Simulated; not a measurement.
# Ru4S8, a composed functional: a self-consistent calculation at fixed positions

Program: an electronic-structure code (development build), plane waves with its own PAW datasets. The cell is a slab in vacuum. It was generated, and needn't be a real material.

## Input

Lengths are in Å, energies in eV and positions fractional. Keys for the starting density, mixing and convergence are left out.

```yaml
crystal:
  lattice:
    - [5.466801, 0.0, 0.0]
    - [-0.059048, 5.586917, 0.0]
    - [0.0, 0.0, 21.23441425]
  atoms:
    - { symbol: Ru, position: [0.995561, 0.989258, 0.43625273] }
    - { symbol: Ru, position: [0.481565, 0.4948, 0.43107481] }
    - { symbol: Ru, position: [0.00522, 0.457545, 0.56958036] }
    - { symbol: Ru, position: [0.502487, 0.995129, 0.56697763] }
    - { symbol: S, position: [0.38339, 0.37171, 0.53232434] }
    - { symbol: S, position: [0.884729, 0.091853, 0.59539628] }
    - { symbol: S, position: [0.627126, 0.878326, 0.46298703] }
    - { symbol: S, position: [0.106505, 0.629041, 0.40029359] }
    - { symbol: S, position: [0.60361, 0.581245, 0.59970641] }
    - { symbol: S, position: [0.106829, 0.862448, 0.54151394] }
    - { symbol: S, position: [0.374631, 0.111404, 0.41161264] }
    - { symbol: S, position: [0.862528, 0.367025, 0.47169567] }
kpoints:
  mp_grid: { grid: [4, 3, 1], shift: [0.5, 0.5, 0.0] }
magnetization:
  spin_polarized: false
scf:
  occupations: { method: fermi_dirac }
  lower_state_search: "off"
hamiltonian:
  pseudopotentials: { kind: paw }
  xc:
    exchange: { pbe: { weight: 1.0, kappa: 1.023, mu: 0.192 } }
    correlation: lda
efield:
  axis: 3
  dipole_correction: true
basis:
  ecutwfc: 420
```

## Result

- Free energy: -30957.7548 eV per cell, -2579.8129 eV per atom (its zero depends on the PAW datasets)
- Energy extrapolated to zero smearing: -30957.7267 eV per cell
- Valence electrons: 112
- k-points at the start of the run: 6
- Spin: not polarised

Electrons near each atom are the smooth valence density's integral over a sphere (radii in Å: Ru 1.40, S 1.32). The spheres may overlap, only waves up to 11 Å⁻¹ are summed, and the values aren't ionic charges.

| Atom | Electrons |
|---|---|
| Ru 1 | 15.66 |
| Ru 2 | 15.50 |
| Ru 3 | 15.57 |
| Ru 4 | 15.43 |
| S 5 | 5.73 |
| S 6 | 5.77 |
| S 7 | 5.75 |
| S 8 | 5.49 |
| S 9 | 5.42 |
| S 10 | 5.66 |
| S 11 | 5.68 |
| S 12 | 5.58 |

Long-wave Fourier components of the smooth valence density, as its integral over the cell times exp(-iG·r), in electrons:

| h k l | d, Å | Re | Im |
|---|---|---|---|
| 0 0 1 | 21.234 | -100 | 0.87 |
| 0 0 2 | 10.617 | 68.8 | -1.23 |
| 0 0 3 | 7.078 | -28.7 | 0.87 |
| 0 1 0 | 5.587 | 0.69 | -2.62 |
| 1 0 0 | 5.466 | 0.20 | -0.84 |
| 0 1 1 | 5.403 | 0.90 | 2.75 |
| 0 1 -1 | 5.403 | -2.89 | 2.45 |
| 0 0 4 | 5.309 | -8.19 | 0.04 |
| 1 0 1 | 5.294 | -4.69 | 1.07 |
| 1 0 -1 | 5.294 | 4.36 | 0.35 |
| 0 1 2 | 4.944 | -1.49 | -2.58 |
| 0 1 -2 | 4.944 | 4.82 | -2.27 |
| 1 0 2 | 4.860 | 6.46 | -1.11 |
| 1 0 -2 | 4.860 | -6.27 | 0.44 |

This state isn't known to be the ground state.
